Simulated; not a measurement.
# SrO, a composed functional: a self-consistent calculation at fixed positions

Program: an electronic-structure code (development build), plane waves with its own PAW datasets. The cell is a known structure type with other elements put in, at an estimated volume. It was generated, and needn't be a real material.

## Input

Lengths are in Å, energies in eV and positions fractional. Keys for the starting density, mixing and convergence are left out.

```yaml
crystal:
  lattice:
    - [0.0, 2.622104, 2.622104]
    - [2.622104, 0.0, 2.622104]
    - [2.622104, 2.622104, 0.0]
  atoms:
    - { symbol: Sr, position: [0.0, 0.0, 0.0] }
    - { symbol: O, position: [0.5, 0.5, 0.5] }
kpoints:
  mp_grid: { grid: [6, 6, 6], shift: [0.0, 0.0, 0.0] }
magnetization:
  spin_polarized: false
scf:
  occupations: { method: gaussian, width: 0.0243 }
  lower_state_search: "off"
hamiltonian:
  pseudopotentials: { kind: paw }
  xc: { exchange: r2scan, correlation: pbe }
basis:
  ecutwfc: 500
```

## Result

- Free energy: -4126.6364 eV per cell, -2063.3182 eV per atom (its zero depends on the PAW datasets)
- Energy extrapolated to zero smearing: -4126.6364 eV per cell
- Valence electrons: 16
- k-points at the start of the run: 16
- Spin: not polarised

Electrons near each atom are the smooth valence density's integral over a sphere (radii in Å: Sr 1.40, O 0.95). The spheres may overlap, only waves up to 11 Å⁻¹ are summed, and the values aren't ionic charges.

| Atom | Electrons |
|---|---|
| Sr 1 | 8.08 |
| O 2 | 5.65 |

Long-wave Fourier components of the smooth valence density, as its integral over the cell times exp(-iG·r), in electrons:

| h k l | d, Å | Re | Im |
|---|---|---|---|
| 0 1 0 | 3.028 | 0.05 | 0.00 |
| 1 0 0 | 3.028 | 0.05 | 0.00 |
| 1 1 1 | 3.028 | 0.05 | 0.00 |
| 0 0 1 | 3.028 | 0.05 | 0.00 |
| 0 1 1 | 2.622 | 8.13 | 0.00 |
| 1 0 1 | 2.622 | 8.13 | 0.00 |
| 1 1 0 | 2.622 | 8.13 | 0.00 |
| 1 2 1 | 1.854 | 4.49 | 0.00 |
| 2 1 1 | 1.854 | 4.49 | 0.00 |
| 0 1 -1 | 1.854 | 4.49 | 0.00 |
| 1 0 -1 | 1.854 | 4.49 | 0.00 |
| 1 1 2 | 1.854 | 4.49 | 0.00 |
| 1 -1 0 | 1.854 | 4.49 | 0.00 |
| 0 2 1 | 1.581 | -0.90 | 0.00 |

This state isn't known to be the ground state.
